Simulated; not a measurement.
# EuSi6, r2SCAN +U: a self-consistent calculation at fixed positions

Program: an electronic-structure code (development build), plane waves with its own PAW datasets. The cell is a known structure type with other elements put in, then strained and with its atoms displaced. It was generated, and needn't be a real material.

## Input

Lengths are in Å, energies in eV and positions fractional. Keys for the starting density, mixing and convergence are left out.

```yaml
crystal:
  lattice:
    - [5.020197, 0.049711, 0.073893]
    - [0.049711, 4.935551, 0.20103]
    - [0.073893, 0.20103, 5.020034]
  atoms:
    - { symbol: Eu, position: [0.985718, 0.992898, 0.015038], spin: 7.0 }
    - { symbol: Si, position: [0.202261, 0.506579, 0.479995] }
    - { symbol: Si, position: [0.482647, 0.208842, 0.503679] }
    - { symbol: Si, position: [0.768654, 0.530533, 0.490515] }
    - { symbol: Si, position: [0.523299, 0.800545, 0.522053] }
    - { symbol: Si, position: [0.452309, 0.476507, 0.194417] }
    - { symbol: Si, position: [0.488468, 0.493599, 0.825349] }
kpoints:
  mp_grid: { grid: [4, 4, 4], shift: [0.0, 0.0, 0.5] }
magnetization:
  spin_polarized: true
  magnetic_field: 22.8
scf:
  occupations: { method: fermi_dirac }
hamiltonian:
  pseudopotentials: { kind: paw }
  xc: r2scan
  hubbard:
    projectors: all-electron-ortho-atomic
    sites: [{ species: Eu, l: f, u_eff: 5.95 }]
basis:
  ecutwfc: 500
```

## Result

- Free energy: -12599.7348 eV per cell, -1799.9621 eV per atom (its zero depends on the PAW datasets)
- Energy extrapolated to zero smearing: -12599.6754 eV per cell
- Valence electrons: 41
- k-points at the start of the run: 32
- Spin: collinear
- Total spin moment of the cell: about 7.3 μB

Electrons near each atom are the smooth valence density's integral over a sphere (radii in Å: Eu 1.40, Si 1.40). The spheres may overlap, only waves up to 11 Å⁻¹ are summed, and the values aren't ionic charges. The spin moments are the program's own, from other spheres that don't overlap.

| Atom | Electrons | Spin moment, μB |
|---|---|---|
| Eu 1 | 14.79 | 7.02 |
| Si 2 | 4.77 | 0.00 |
| Si 3 | 4.90 | 0.00 |
| Si 4 | 4.80 | 0.00 |
| Si 5 | 4.89 | 0.00 |
| Si 6 | 5.06 | 0.00 |
| Si 7 | 4.74 | 0.00 |

Eigenvalues of the Hubbard occupation matrices (spin up; spin down):

- Eu 1 4f: 1.00 1.00 1.00 1.00 1.00 1.00 1.00; 0.00 0.00 0.00 0.00 0.00 0.00 0.00

Long-wave Fourier components of the smooth valence density, as its integral over the cell times exp(-iG·r), in electrons:

| h k l | d, Å | Re | Im |
|---|---|---|---|
| 1 0 0 | 5.018 | 4.10 | 0.43 |
| 0 0 1 | 5.006 | 5.05 | -1.49 |
| 0 1 0 | 4.923 | 4.49 | 0.68 |
| 0 1 1 | 3.660 | 12.0 | -0.55 |
| 1 0 1 | 3.595 | 12.0 | -0.77 |
| 1 1 0 | 3.547 | 11.9 | 2.53 |
| 1 0 -1 | 3.495 | 12.6 | 1.95 |
| 1 -1 0 | 3.483 | 13.4 | 0.72 |
| 0 1 -1 | 3.377 | 11.9 | 0.58 |
| 1 1 1 | 3.006 | 12.8 | 0.57 |
| 1 -1 -1 | 2.910 | 10.6 | 1.50 |
| 1 -1 1 | 2.810 | 10.3 | -0.39 |
| 1 1 -1 | 2.793 | 10.2 | 2.21 |
| 2 0 0 | 2.509 | 9.42 | 1.68 |

This state isn't known to be the ground state.
